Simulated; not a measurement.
# PrCuGa3, PBE: a self-consistent calculation at fixed positions

Program: an electronic-structure code (development build), plane waves with its own PAW datasets. The cell matches entry 4344613 of the Crystallography Open Database, at 0.999 times its volume per atom.

## Input

Lengths are in Å, energies in eV and positions fractional. Keys for the starting density, mixing and convergence are left out.

```yaml
crystal:
  lattice:
    - [0.0, 4.207683, 0.0]
    - [4.207683, 0.0, 0.0]
    - [2.103842, 2.103842, -5.24261]
  atoms:
    - { symbol: Pr, position: [0.1486, 0.1486, 0.7028] }
    - { symbol: Cu, position: [0.51808, 0.51808, 0.96384] }
    - { symbol: Ga, position: [0.89842, 0.39842, 0.20316] }
    - { symbol: Ga, position: [0.39842, 0.89842, 0.20316] }
    - { symbol: Ga, position: [0.7444, 0.7444, 0.5112] }
kpoints:
  mp_grid: { grid: [5, 5, 4], shift: [0.5, 0.5, 0.0] }
magnetization:
  spin_polarized: false
scf:
  occupations: { method: fermi_dirac }
  lower_state_search: "off"
hamiltonian:
  pseudopotentials: { kind: paw }
  xc: pbe
basis:
  ecutwfc: 420
```

## Result

- Free energy: -24910.8021 eV per cell, -4982.1604 eV per atom (its zero depends on the PAW datasets)
- Energy extrapolated to zero smearing: -24910.5643 eV per cell
- Valence electrons: 71
- k-points at the start of the run: 33
- Spin: not polarised

Electrons near each atom are the smooth valence density's integral over a sphere (radii in Å: Pr 1.40, Cu 1.40, Ga 1.40). The spheres may overlap, only waves up to 11 Å⁻¹ are summed, and the values aren't ionic charges.

| Atom | Electrons |
|---|---|
| Pr 1 | 10.36 |
| Cu 2 | 18.85 |
| Ga 3 | 12.18 |
| Ga 4 | 12.18 |
| Ga 5 | 12.33 |

Long-wave Fourier components of the smooth valence density, as its integral over the cell times exp(-iG·r), in electrons:

| h k l | d, Å | Re | Im |
|---|---|---|---|
| 0 0 1 | 5.243 | 9.30 | -7.83 |
| 0 1 0 | 3.905 | -11.9 | 6.02 |
| 0 1 1 | 3.905 | -11.9 | -6.02 |
| 1 0 0 | 3.905 | -11.9 | 6.02 |
| 1 0 1 | 3.905 | -11.9 | -6.02 |
| 1 -1 0 | 2.975 | 10.9 | 0.00 |
| 1 1 1 | 2.975 | 10.9 | 0.00 |
| 0 1 2 | 2.688 | -16.5 | 5.44 |
| 0 1 -1 | 2.688 | -16.5 | -5.44 |
| 1 0 2 | 2.688 | -16.5 | 5.44 |
| 1 0 -1 | 2.688 | -16.5 | -5.44 |
| 0 0 2 | 2.621 | 2.92 | -7.02 |
| 1 1 0 | 2.588 | -1.27 | -23.7 |
| 1 -1 1 | 2.588 | -1.27 | 23.7 |

This state isn't known to be the ground state.
